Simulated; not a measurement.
# Th2TeN2, LDA: a self-consistent calculation at fixed positions

Program: an electronic-structure code (development build), plane waves with its own PAW datasets. The cell is a known structure type with other elements put in, at an estimated volume, with no exact symmetry. It was generated, and needn't be a real material.

## Input

Lengths are in Å, energies in eV and positions fractional. Keys for the starting density, mixing and convergence are left out.

```yaml
crystal:
  lattice:
    - [0.04921541, 4.03930571, 0.02002608]
    - [4.20248488, 0.04921541, -0.08325885]
    - [2.25818437, 2.01243085, -6.48015644]
  atoms:
    - { symbol: Th, position: [0.357783, 0.367789, 0.287689] }
    - { symbol: Th, position: [0.625425, 0.692939, 0.708674] }
    - { symbol: Te, position: [0.02594, 0.015516, 0.98604] }
    - { symbol: "N", position: [0.187336, 0.794009, 0.525076] }
    - { symbol: "N", position: [0.797993, 0.233711, 0.457161] }
kpoints:
  mp_grid: { grid: [5, 5, 3], shift: [0.0, 0.0, 0.5] }
magnetization:
  spin_polarized: false
scf:
  occupations: { method: fermi_dirac }
  lower_state_search: "off"
hamiltonian:
  pseudopotentials: { kind: paw }
  xc: lda
basis:
  ecutwfc: 420
```

## Result

- Free energy: -33326.8437 eV per cell, -6665.3687 eV per atom (its zero depends on the PAW datasets)
- Energy extrapolated to zero smearing: -33326.8387 eV per cell
- Valence electrons: 50
- k-points at the start of the run: 38
- Spin: not polarised

Electrons near each atom are the smooth valence density's integral over a sphere (radii in Å: Th 1.40, Te 1.40, N 1.02). The spheres may overlap, only waves up to 11 Å⁻¹ are summed, and the values aren't ionic charges.

| Atom | Electrons |
|---|---|
| Th 1 | 8.67 |
| Th 2 | 8.68 |
| Te 3 | 14.25 |
| N 4 | 4.84 |
| N 5 | 4.88 |

Long-wave Fourier components of the smooth valence density, as its integral over the cell times exp(-iG·r), in electrons:

| h k l | d, Å | Re | Im |
|---|---|---|---|
| 0 0 1 | 6.444 | 0.18 | 0.66 |
| 0 1 1 | 4.041 | -0.06 | 1.54 |
| 0 1 0 | 3.946 | 6.94 | -0.06 |
| 1 0 0 | 3.865 | 6.38 | -2.15 |
| 1 0 1 | 3.842 | 3.88 | -1.41 |
| 0 0 2 | 3.222 | 8.79 | 2.34 |
| 0 1 2 | 3.066 | 20.7 | -0.32 |
| 1 0 -1 | 2.958 | 12.0 | -2.01 |
| 1 1 1 | 2.946 | 9.64 | -2.65 |
| 0 1 -1 | 2.944 | 16.3 | -3.16 |
| 1 0 2 | 2.927 | 15.5 | 0.53 |
| 1 -1 0 | 2.876 | 10.0 | 0.32 |
| 1 1 2 | 2.701 | 13.4 | -0.14 |
| 1 -1 -1 | 2.662 | 12.5 | -1.02 |

This state isn't known to be the ground state.
